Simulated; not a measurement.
# Cs2Co2Cl5, PBE: a self-consistent calculation at fixed positions

Program: an electronic-structure code (development build), plane waves with its own PAW datasets. The cell is a crystal's, with a point defect. It was generated, and needn't be a real material.

## Input

Lengths are in Å, energies in eV and positions fractional. Keys for the starting density, mixing and convergence are left out.

```yaml
crystal:
  lattice:
    - [6.989691, 0.015382, 0.024405]
    - [-3.481524, 6.309256, 0.013675]
    - [0.020439, 0.025024, 5.872381]
  atoms:
    - { symbol: Cs, position: [0.352943, 0.688583, 0.757173] }
    - { symbol: Cs, position: [0.663982, 0.345993, 0.246113] }
    - { symbol: Co, position: [0.004132, 0.001246, 0.016517] }
    - { symbol: Co, position: [0.985368, 0.99991, 0.488375] }
    - { symbol: Cl, position: [0.163339, 0.834464, 0.272378] }
    - { symbol: Cl, position: [0.312878, 0.146412, 0.731903] }
    - { symbol: Cl, position: [0.148056, 0.291215, 0.26535] }
    - { symbol: Cl, position: [0.840001, 0.162575, 0.758197] }
    - { symbol: Cl, position: [0.864605, 0.694273, 0.757326] }
kpoints:
  mp_grid: { grid: [3, 3, 3], shift: [0.0, 0.5, 0.5] }
magnetization:
  spin_polarized: false
scf:
  occupations: { method: fermi_dirac, width: 0.0302 }
  lower_state_search: "off"
hamiltonian:
  pseudopotentials: { kind: paw }
  xc: pbe
basis:
  ecutwfc: 420
```

## Result

- Free energy: -26999.1755 eV per cell, -2999.9084 eV per atom (its zero depends on the PAW datasets)
- Energy extrapolated to zero smearing: -26999.1523 eV per cell
- Valence electrons: 87
- k-points at the start of the run: 14
- Spin: not polarised

Electrons near each atom are the smooth valence density's integral over a sphere (radii in Å: Cs 1.40, Co 1.39, Cl 1.28). The spheres may overlap, only waves up to 11 Å⁻¹ are summed, and the values aren't ionic charges.

| Atom | Electrons |
|---|---|
| Cs 1 | 6.69 |
| Cs 2 | 6.70 |
| Co 3 | 16.26 |
| Co 4 | 16.38 |
| Cl 5 | 6.21 |
| Cl 6 | 6.23 |
| Cl 7 | 6.26 |
| Cl 8 | 6.20 |
| Cl 9 | 6.21 |

Long-wave Fourier components of the smooth valence density, as its integral over the cell times exp(-iG·r), in electrons:

| h k l | d, Å | Re | Im |
|---|---|---|---|
| 0 1 0 | 6.317 | 31.3 | -4.38 |
| 1 0 0 | 6.127 | 35.2 | -4.47 |
| 1 -1 0 | 6.105 | 29.0 | -4.94 |
| 0 0 1 | 5.872 | -1.07 | 3.31 |
| 0 1 1 | 4.319 | -6.55 | 1.39 |
| 0 1 -1 | 4.283 | 5.07 | -0.76 |
| 1 0 1 | 4.261 | -3.55 | -4.43 |
| 1 -1 1 | 4.236 | -5.40 | -1.79 |
| 1 -1 -1 | 4.228 | 4.61 | 0.35 |
| 1 0 -1 | 4.218 | 2.93 | 4.70 |
| 1 1 0 | 3.614 | 31.4 | -1.62 |
| 1 -2 0 | 3.600 | 22.5 | 3.28 |
| 2 -1 0 | 3.495 | 29.9 | 0.65 |
| 0 2 0 | 3.158 | 11.5 | -3.64 |

This state isn't known to be the ground state.
